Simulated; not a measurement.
# S4Al2Tl, PBE: a self-consistent calculation at fixed positions

Program: an electronic-structure code (development build), plane waves with its own PAW datasets. The cell is a known structure type with other elements put in, then strained and with its atoms displaced. It was generated, and needn't be a real material.

## Input

Lengths are in Å, energies in eV and positions fractional. Keys for the starting density, mixing and convergence are left out.

```yaml
crystal:
  lattice:
    - [0.00945, 5.468147, 0.024186]
    - [5.468649, 0.00945, 0.012604]
    - [2.727338, 2.716326, -5.071194]
  atoms:
    - { symbol: S, position: [0.404162, 0.421299, 0.748236] }
    - { symbol: S, position: [0.544962, 0.173043, 0.267313] }
    - { symbol: S, position: [0.884738, 0.872381, 0.747861] }
    - { symbol: S, position: [0.146305, 0.566023, 0.226978] }
    - { symbol: Al, position: [0.733128, 0.2602, 0.52472] }
    - { symbol: Al, position: [0.49693, 0.514758, 0.009142] }
    - { symbol: Tl, position: [0.993826, 0.982907, 0.018759] }
kpoints:
  mp_grid: { grid: [4, 4, 4], shift: [0.5, 0.0, 0.5] }
magnetization:
  spin_polarized: false
scf:
  occupations: { method: fermi_dirac }
  lower_state_search: "off"
hamiltonian:
  pseudopotentials: { kind: paw }
  xc: pbe
basis:
  ecutwfc: 420
```

## Result

- Free energy: -16129.9872 eV per cell, -2304.2839 eV per atom (its zero depends on the PAW datasets)
- Energy extrapolated to zero smearing: -16129.9628 eV per cell
- Valence electrons: 43
- k-points at the start of the run: 32
- Spin: not polarised

Electrons near each atom are the smooth valence density's integral over a sphere (radii in Å: S 1.32, Al 1.40, Tl 1.40). The spheres may overlap, only waves up to 11 Å⁻¹ are summed, and the values aren't ionic charges.

| Atom | Electrons |
|---|---|
| S 1 | 5.50 |
| S 2 | 5.49 |
| S 3 | 5.50 |
| S 4 | 5.71 |
| Al 5 | 2.28 |
| Al 6 | 3.39 |
| Tl 7 | 11.50 |

Long-wave Fourier components of the smooth valence density, as its integral over the cell times exp(-iG·r), in electrons:

| h k l | d, Å | Re | Im |
|---|---|---|---|
| 0 0 1 | 5.089 | 10.1 | -1.10 |
| 1 0 0 | 4.835 | 6.24 | -0.11 |
| 0 1 0 | 4.827 | 5.35 | -1.35 |
| 0 1 1 | 4.808 | 4.63 | 3.20 |
| 1 0 1 | 4.799 | 6.34 | -1.52 |
| 1 1 1 | 3.873 | 8.75 | 3.71 |
| 1 -1 0 | 3.860 | 10.2 | -1.40 |
| 1 1 0 | 3.096 | 8.42 | 12.0 |
| 1 -1 -1 | 3.080 | 8.59 | -8.87 |
| 1 -1 1 | 3.071 | 7.04 | 9.00 |
| 1 1 2 | 3.068 | 8.10 | -11.4 |
| 1 0 -1 | 2.894 | 8.35 | -0.29 |
| 0 1 -1 | 2.889 | 7.40 | 1.40 |
| 0 1 2 | 2.877 | 8.28 | 0.55 |

This state isn't known to be the ground state.
